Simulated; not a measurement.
# Y2Se6Ag2Ba2, PBE: a self-consistent calculation at fixed positions

Program: an electronic-structure code (development build), plane waves with its own PAW datasets. The cell is strained, with displaced atoms. It was generated, and needn't be a real material.

## Input

Lengths are in Å, energies in eV and positions fractional. Keys for the starting density, mixing and convergence are left out.

```yaml
crystal:
  lattice:
    - [4.404994, 0.061307, 0.034593]
    - [2.101041, -6.953571, -0.234486]
    - [-0.086797, -0.381748, -10.257987]
  atoms:
    - { symbol: "Y", position: [0.002131, 0.994771, 0.001457] }
    - { symbol: "Y", position: [0.994765, 0.000309, 0.489825] }
    - { symbol: Se, position: [0.641626, 0.719707, 0.949331] }
    - { symbol: Se, position: [0.372267, 0.268642, 0.447296] }
    - { symbol: Se, position: [0.377697, 0.268797, 0.051347] }
    - { symbol: Se, position: [0.632261, 0.720643, 0.554249] }
    - { symbol: Ag, position: [0.508326, 0.942314, 0.750207] }
    - { symbol: Ag, position: [0.476825, 0.062926, 0.251101] }
    - { symbol: Se, position: [0.098823, 0.846487, 0.249088] }
    - { symbol: Se, position: [0.919254, 0.15741, 0.745482] }
    - { symbol: Ba, position: [0.24734, 0.503256, 0.746447] }
    - { symbol: Ba, position: [0.742803, 0.500711, 0.252137] }
kpoints:
  mp_grid: { grid: [4, 3, 2], shift: [0.0, 0.5, 0.0] }
magnetization:
  spin_polarized: false
scf:
  occupations: { method: fermi_dirac }
  lower_state_search: "off"
hamiltonian:
  pseudopotentials: { kind: paw }
  xc: pbe
basis:
  ecutwfc: 420
```

## Result

- Free energy: -67610.0440 eV per cell, -5634.1703 eV per atom (its zero depends on the PAW datasets)
- Energy extrapolated to zero smearing: -67610.0436 eV per cell
- Valence electrons: 176
- k-points at the start of the run: 14
- Spin: not polarised

Electrons near each atom are the smooth valence density's integral over a sphere (radii in Å: Y 1.40, Se 1.40, Ag 1.40, Ba 1.40). The spheres may overlap, only waves up to 11 Å⁻¹ are summed, and the values aren't ionic charges.

| Atom | Electrons |
|---|---|
| Y 1 | 8.82 |
| Y 2 | 8.79 |
| Se 3 | 15.11 |
| Se 4 | 15.12 |
| Se 5 | 15.13 |
| Se 6 | 15.09 |
| Ag 7 | 18.20 |
| Ag 8 | 18.26 |
| Se 9 | 15.23 |
| Se 10 | 15.17 |
| Ba 11 | 7.35 |
| Ba 12 | 7.34 |

Long-wave Fourier components of the smooth valence density, as its integral over the cell times exp(-iG·r), in electrons:

| h k l | d, Å | Re | Im |
|---|---|---|---|
| 0 0 1 | 10.237 | -0.56 | -0.64 |
| 0 1 0 | 6.968 | 42.7 | -0.57 |
| 0 1 1 | 5.966 | -7.23 | -0.57 |
| 0 1 -1 | 5.574 | 6.88 | 2.11 |
| 0 0 2 | 5.118 | -13.2 | -0.23 |
| 0 1 2 | 4.276 | -23.8 | 1.08 |
| 1 0 0 | 4.232 | -29.8 | -1.18 |
| 1 1 0 | 4.166 | -23.4 | -2.09 |
| 0 1 -2 | 3.989 | -24.4 | -0.21 |
| 1 0 -1 | 3.962 | 18.3 | -0.53 |
| 1 1 1 | 3.869 | 20.6 | -0.55 |
| 1 0 1 | 3.862 | -18.3 | 1.17 |
| 1 1 -1 | 3.848 | -21.4 | 1.86 |
| 0 2 0 | 3.484 | -13.4 | -3.47 |

This state isn't known to be the ground state.
